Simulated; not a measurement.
# P6Sn2GeBaGaH, r2SCAN: a self-consistent calculation at fixed positions

Program: an electronic-structure code (development build), plane waves with its own PAW datasets. The cell is a stack of two films. It was generated, and needn't be a real material.

## Input

Lengths are in Å, energies in eV and positions fractional. Keys for the starting density, mixing and convergence are left out.

```yaml
crystal:
  lattice:
    - [5.1899, -0.14243, -0.031363]
    - [0.151075, 4.861916, 0.080406]
    - [-0.059887, 0.170927, 10.39296]
  atoms:
    - { symbol: P, position: [0.771977, 0.606721, 0.172897] }
    - { symbol: P, position: [0.311329, 0.058908, 0.1863] }
    - { symbol: P, position: [0.34705, 0.621457, 0.467199] }
    - { symbol: P, position: [0.288184, 0.027405, 0.433423] }
    - { symbol: P, position: [0.705555, 0.981318, 0.14892] }
    - { symbol: P, position: [0.761182, 0.573779, 0.424812] }
    - { symbol: Sn, position: [0.814552, 0.088095, 0.464041] }
    - { symbol: Sn, position: [0.234278, 0.538605, 0.14592] }
    - { symbol: Ge, position: [0.522256, 0.430842, 0.803762] }
    - { symbol: Ba, position: [0.073026, 0.937777, 0.912546] }
    - { symbol: Ga, position: [0.625368, 0.938059, 0.709606] }
    - { symbol: H, position: [0.951197, 0.933027, 0.700353] }
kpoints:
  mp_grid: { grid: [4, 4, 2], shift: [0.5, 0.0, 0.0] }
magnetization:
  spin_polarized: false
scf:
  occupations: { method: fermi_dirac }
  lower_state_search: "off"
hamiltonian:
  pseudopotentials: { kind: paw }
  xc: r2scan
basis:
  ecutwfc: 500
```

## Result

- Free energy: -30701.4261 eV per cell, -2558.4522 eV per atom (its zero depends on the PAW datasets)
- Energy extrapolated to zero smearing: -30701.3346 eV per cell
- Valence electrons: 96
- k-points at the start of the run: 16
- Spin: not polarised

Electrons near each atom are the smooth valence density's integral over a sphere (radii in Å: P 1.39, Sn 1.40, Ge 1.40, Ba 1.40, Ga 1.40, H 0.66). The spheres may overlap, only waves up to 11 Å⁻¹ are summed, and the values aren't ionic charges.

| Atom | Electrons |
|---|---|
| P 1 | 5.07 |
| P 2 | 4.83 |
| P 3 | 4.80 |
| P 4 | 4.80 |
| P 5 | 5.22 |
| P 6 | 4.69 |
| Sn 7 | 12.40 |
| Sn 8 | 12.46 |
| Ge 9 | 12.64 |
| Ba 10 | 7.42 |
| Ga 11 | 12.05 |
| H 12 | 0.68 |

Long-wave Fourier components of the smooth valence density, as its integral over the cell times exp(-iG·r), in electrons:

| h k l | d, Å | Re | Im |
|---|---|---|---|
| 0 0 1 | 10.388 | -2.30 | 0.13 |
| 0 0 2 | 5.194 | -7.65 | -0.58 |
| 1 0 0 | 5.191 | -12.0 | 6.93 |
| 0 1 0 | 4.862 | 6.40 | 3.34 |
| 1 0 -1 | 4.667 | 12.4 | -0.63 |
| 1 0 1 | 4.621 | -11.4 | -29.6 |
| 0 1 1 | 4.460 | -11.1 | 10.8 |
| 0 1 -1 | 4.349 | -14.6 | -2.91 |
| 1 0 -2 | 3.695 | 22.9 | -1.82 |
| 1 0 2 | 3.649 | 12.7 | 0.03 |
| 0 1 2 | 3.609 | 15.0 | -0.77 |
| 1 1 0 | 3.556 | 10.9 | 16.9 |
| 1 -1 0 | 3.542 | 5.48 | 13.6 |
| 0 1 -2 | 3.493 | 0.43 | -4.56 |

This state isn't known to be the ground state.
